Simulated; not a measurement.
# B6Tb3, a composed functional +U: a self-consistent calculation at fixed positions

Program: an electronic-structure code (development build), plane waves with its own PAW datasets. The cell is a slab in vacuum. It was generated, and needn't be a real material.

## Input

Lengths are in Å, energies in eV and positions fractional. Keys for the starting density, mixing and convergence are left out.

```yaml
crystal:
  lattice:
    - [3.185068, 0.0, 0.0]
    - [-1.617794, 2.825032, 0.0]
    - [0.0, 0.0, 21.416167]
  atoms:
    - { symbol: B, position: [0.354884, 0.629752, 0.127337], spin: 0.0 }
    - { symbol: B, position: [0.351078, 0.663751, 0.303013], spin: 0.0 }
    - { symbol: B, position: [0.362582, 0.670029, 0.47249], spin: 0.0 }
    - { symbol: B, position: [0.629512, 0.315362, 0.135655], spin: 0.0 }
    - { symbol: B, position: [0.665443, 0.301952, 0.298875], spin: 0.0 }
    - { symbol: B, position: [0.719973, 0.32357, 0.474793], spin: 0.0 }
    - { symbol: Tb, position: [0.977489, 0.010786, 0.037203], spin: 6.0 }
    - { symbol: Tb, position: [0.070464, 0.031299, 0.213006], spin: 6.0 }
    - { symbol: Tb, position: [0.05393, 0.058146, 0.387073], spin: 6.0 }
kpoints:
  mp_grid: { grid: [6, 6, 1], shift: [0.0, 0.5, 0.0] }
magnetization:
  spin_polarized: true
scf:
  occupations: { method: fermi_dirac }
hamiltonian:
  pseudopotentials: { kind: paw }
  xc: { exchange: { slater: 0.19, rpbe: 0.81 }, correlation: lyp }
  hubbard:
    projectors: all-electron-ortho-atomic
    sites: [{ species: Tb, l: f, u: 5.08, j: 0.52 }]
basis:
  ecutwfc: 420
```

## Result

- Free energy: -30597.2551 eV per cell, -3399.6950 eV per atom (its zero depends on the PAW datasets)
- Energy extrapolated to zero smearing: -30597.1977 eV per cell
- Valence electrons: 75
- k-points at the start of the run: 18
- Spin: collinear
- Total spin moment of the cell: about 18.5 μB

Electrons near each atom are the smooth valence density's integral over a sphere (radii in Å: B 1.15, Tb 1.40). The spheres may overlap, only waves up to 11 Å⁻¹ are summed, and the values aren't ionic charges. The spin moments are the program's own, from other spheres that don't overlap.

| Atom | Electrons | Spin moment, μB |
|---|---|---|
| B 1 | 3.15 | -0.01 |
| B 2 | 3.14 | -0.01 |
| B 3 | 2.92 | 0.00 |
| B 4 | 3.20 | -0.02 |
| B 5 | 3.15 | -0.01 |
| B 6 | 2.89 | 0.00 |
| Tb 7 | 16.95 | 6.03 |
| Tb 8 | 17.24 | 5.91 |
| Tb 9 | 17.16 | 5.96 |

Long-wave Fourier components of the smooth valence density, as the integral over the cell of the density times exp(-iG·r), in electrons:

| h k l | d, Å | Re | Im |
|---|---|---|---|
| 0 0 1 | 21.416 | 4.62 | -45.8 |
| 0 0 2 | 10.708 | 2.99 | 1.13 |
| 0 0 3 | 7.139 | 6.57 | -15.1 |
| 0 0 4 | 5.354 | 4.05 | 3.73 |
| 0 0 5 | 4.283 | 22.8 | -12.9 |
| 0 0 6 | 3.569 | -1.96 | -27.7 |
| 0 0 7 | 3.059 | -11.7 | -4.37 |
| 0 1 0 | 2.825 | 28.2 | -7.21 |
| 0 1 1 | 2.801 | 0.54 | -15.6 |
| 0 1 -1 | 2.801 | 10.8 | 18.9 |
| 1 -1 0 | 2.785 | 28.4 | 0.61 |
| 1 0 0 | 2.764 | 26.4 | -6.50 |
| 1 -1 1 | 2.762 | 4.15 | -16.7 |
| 1 -1 -1 | 2.762 | 7.26 | 18.5 |

This state isn't known to be the ground state. An open f shell has many self-consistent states, and a run often ends in a higher one.
